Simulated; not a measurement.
# OsAu, PBE with spin-orbit coupling: a self-consistent calculation at fixed positions

Program: an electronic-structure code (development build), plane waves with its own PAW datasets. The cell is a known structure type with other elements put in, at an estimated volume. It was generated, and needn't be a real material.

## Input

Lengths are in Å, energies in eV and positions fractional. Keys for the starting density, mixing and convergence are left out.

```yaml
crystal:
  lattice:
    - [0.0, 2.33448834, 2.33448834]
    - [2.33448834, 0.0, 2.33448834]
    - [2.33448834, 2.33448834, 0.0]
  atoms:
    - { symbol: Os, position: [0.0, 0.0, 0.0], spin: 2, spin_axis: [0.70711, 0.70711, 0.0] }
    - { symbol: Au, position: [0.5, 0.5, 0.5] }
kpoints:
  mp_grid: { grid: [7, 7, 7], shift: [0.0, 0.0, 0.0] }
magnetization:
  noncollinear: true
  spin_orbit: true
scf:
  occupations: { method: fermi_dirac }
hamiltonian:
  pseudopotentials: { kind: paw_fr }
  xc: pbe
basis:
  ecutwfc: 420
```

## Result

- Free energy: -24593.0291 eV per cell, -12296.5145 eV per atom (its zero depends on the PAW datasets)
- Energy extrapolated to zero smearing: -24593.0001 eV per cell
- Valence electrons: 35
- k-points at the start of the run: 64
- Spin: spinor wavefunctions, with every site's spin moment under 0.01 μB

Electrons near each atom are the smooth valence density's integral over a sphere (radii in Å: Os 1.40, Au 1.40). The spheres may overlap, only waves up to 11 Å⁻¹ are summed, and the values aren't ionic charges.

| Atom | Electrons |
|---|---|
| Os 1 | 16.08 |
| Au 2 | 19.33 |

Long-wave Fourier components of the smooth valence density, as its integral over the cell times exp(-iG·r), in electrons:

| h k l | d, Å | Re | Im |
|---|---|---|---|
| 0 0 1 | 2.696 | -2.36 | 0.00 |
| 0 1 0 | 2.696 | -2.36 | 0.00 |
| 1 0 0 | 2.696 | -2.36 | 0.00 |
| 1 1 1 | 2.696 | -2.36 | 0.00 |
| 0 1 1 | 2.334 | 15.5 | 0.00 |
| 1 0 1 | 2.334 | 15.5 | 0.00 |
| 1 1 0 | 2.334 | 15.5 | 0.00 |
| 0 1 -1 | 1.651 | 8.13 | 0.00 |
| 1 0 -1 | 1.651 | 8.13 | 0.00 |
| 1 1 2 | 1.651 | 8.13 | 0.00 |
| 1 -1 0 | 1.651 | 8.13 | 0.00 |
| 1 2 1 | 1.651 | 8.13 | 0.00 |
| 2 1 1 | 1.651 | 8.13 | 0.00 |
| 0 1 2 | 1.408 | -1.00 | 0.00 |

This state isn't known to be the ground state.
